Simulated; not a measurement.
# Co2Lu2V2, HSE06: a self-consistent calculation at fixed positions

Program: an electronic-structure code (development build), plane waves with its own PAW datasets. The cell is a known structure type with other elements put in, at an estimated volume. It was generated, and needn't be a real material.

## Input

Lengths are in Å, energies in eV and positions fractional. Keys for the starting density, mixing and convergence are left out.

```yaml
crystal:
  lattice:
    - [3.858744, 0.0, 0.0]
    - [0.0, 3.858744, 0.0]
    - [0.0, 0.0, 6.180238]
  atoms:
    - { symbol: Co, position: [0.0, 0.0, 0.0], spin: 3.0 }
    - { symbol: Co, position: [0.5, 0.5, 0.0], spin: 3.0 }
    - { symbol: Lu, position: [0.0, 0.5, 0.746] }
    - { symbol: Lu, position: [0.5, 0.0, 0.254] }
    - { symbol: V, position: [0.0, 0.5, 0.3293], spin: -2.0 }
    - { symbol: V, position: [0.5, 0.0, 0.6707], spin: 2.0 }
kpoints:
  mp_grid: { grid: [5, 5, 3], shift: [0, 0, 0] }
magnetization:
  spin_polarized: true
scf:
  occupations: { method: fermi_dirac }
hamiltonian:
  pseudopotentials: { kind: paw }
  xc: hse06
basis:
  ecutwfc: 420
```

## Result

- Free energy: -45530.7271 eV per cell, -7588.4545 eV per atom (its zero depends on the PAW datasets)
- Energy extrapolated to zero smearing: -45530.6966 eV per cell
- Valence electrons: 110
- k-points at the start of the run: 12
- Spin: collinear
- Total spin moment of the cell: about 2.7 μB

Electrons near each atom are the smooth valence density's integral over a sphere (radii in Å: Co 1.39, Lu 1.40, V 1.40). The spheres may overlap, only waves up to 11 Å⁻¹ are summed, and the values aren't ionic charges. The spin moments are the program's own, from other spheres that don't overlap.

| Atom | Electrons | Spin moment, μB |
|---|---|---|
| Co 1 | 17.05 | 1.52 |
| Co 2 | 17.05 | 1.52 |
| Lu 3 | 23.51 | -0.03 |
| Lu 4 | 23.51 | -0.03 |
| V 5 | 12.21 | -2.50 |
| V 6 | 12.22 | 2.40 |

Long-wave Fourier components of the smooth valence density, as its integral over the cell times exp(-iG·r), in electrons:

| h k l | d, Å | Re | Im |
|---|---|---|---|
| 0 0 1 | 6.180 | 19.3 | 0.04 |
| 0 1 1 | 3.273 | 0.01 | -20.6 |
| 0 1 -1 | 3.273 | 0.01 | 20.6 |
| 1 0 1 | 3.273 | -0.01 | 20.6 |
| 1 0 -1 | 3.273 | -0.01 | -20.6 |
| 0 0 2 | 3.090 | -18.7 | 0.00 |
| 1 1 0 | 2.728 | -23.9 | 0.00 |
| 1 -1 0 | 2.728 | -23.9 | 0.00 |
| 1 1 1 | 2.496 | 30.3 | 0.04 |
| 1 1 -1 | 2.496 | 30.3 | -0.04 |
| 1 -1 1 | 2.496 | 30.3 | 0.04 |
| 1 -1 -1 | 2.496 | 30.3 | -0.04 |
| 0 1 2 | 2.412 | 0.02 | -10.2 |
| 0 1 -2 | 2.412 | 0.02 | 10.2 |

This state isn't known to be the ground state.
